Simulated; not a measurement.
# Pd4Sn2Mn2, LDA: a self-consistent calculation at fixed positions

Program: an electronic-structure code (development build), plane waves with its own PAW datasets. The cell is strained, with displaced atoms. It was generated, and needn't be a real material.

## Input

Lengths are in Å, energies in eV and positions fractional. Keys for the starting density, mixing and convergence are left out.

```yaml
crystal:
  lattice:
    - [-3.234888, -0.021705, 3.215861]
    - [3.237359, -0.045607, 3.218332]
    - [-0.023902, 6.48556, -0.067313]
  atoms:
    - { symbol: Pd, position: [0.973743, 0.9727, 0.512671] }
    - { symbol: Pd, position: [0.498754, 0.484956, 0.016585] }
    - { symbol: Sn, position: [0.963983, 0.499524, 0.762271] }
    - { symbol: Sn, position: [0.516358, 0.019428, 0.260103] }
    - { symbol: Mn, position: [0.021853, 0.49266, 0.238455] }
    - { symbol: Mn, position: [0.514141, 0.960033, 0.746942] }
    - { symbol: Pd, position: [0.00439, 0.98313, 0.992656] }
    - { symbol: Pd, position: [0.529004, 0.499076, 0.488783] }
kpoints:
  mp_grid: { grid: [4, 4, 3], shift: [0.5, 0.0, 0.5] }
magnetization:
  spin_polarized: false
scf:
  occupations: { method: fermi_dirac }
  lower_state_search: "off"
hamiltonian:
  pseudopotentials: { kind: paw }
  xc: lda
basis:
  ecutwfc: 420
```

## Result

- Free energy: -46818.1329 eV per cell, -5852.2666 eV per atom (its zero depends on the PAW datasets)
- Energy extrapolated to zero smearing: -46817.8305 eV per cell
- Valence electrons: 130
- k-points at the start of the run: 24
- Spin: not polarised

Electrons near each atom are the smooth valence density's integral over a sphere (radii in Å: Pd 1.40, Sn 1.40, Mn 1.40). The spheres may overlap, only waves up to 11 Å⁻¹ are summed, and the values aren't ionic charges.

| Atom | Electrons |
|---|---|
| Pd 1 | 17.34 |
| Pd 2 | 17.35 |
| Sn 3 | 12.35 |
| Sn 4 | 12.35 |
| Mn 5 | 14.22 |
| Mn 6 | 14.23 |
| Pd 7 | 17.33 |
| Pd 8 | 17.37 |

Long-wave Fourier components of the smooth valence density, as its integral over the cell times exp(-iG·r), in electrons:

| h k l | d, Å | Re | Im |
|---|---|---|---|
| 0 0 1 | 6.484 | 0.88 | -0.77 |
| 0 1 0 | 4.564 | -0.70 | 3.82 |
| 1 0 0 | 4.561 | -0.25 | 7.50 |
| 0 1 -1 | 3.768 | 2.83 | -9.98 |
| 1 0 -1 | 3.748 | 6.23 | -4.88 |
| 1 0 1 | 3.714 | -1.38 | -5.46 |
| 0 1 1 | 3.698 | -7.09 | 5.82 |
| 0 0 2 | 3.242 | 10.0 | -1.22 |
| 1 -1 0 | 3.236 | 11.0 | -1.57 |
| 1 1 0 | 3.217 | 9.88 | 3.34 |
| 1 1 -1 | 2.906 | -5.70 | 0.65 |
| 1 -1 1 | 2.904 | -0.73 | -0.29 |
| 1 -1 -1 | 2.887 | -0.44 | -0.42 |
| 1 1 1 | 2.858 | 5.75 | -0.36 |

This state isn't known to be the ground state.
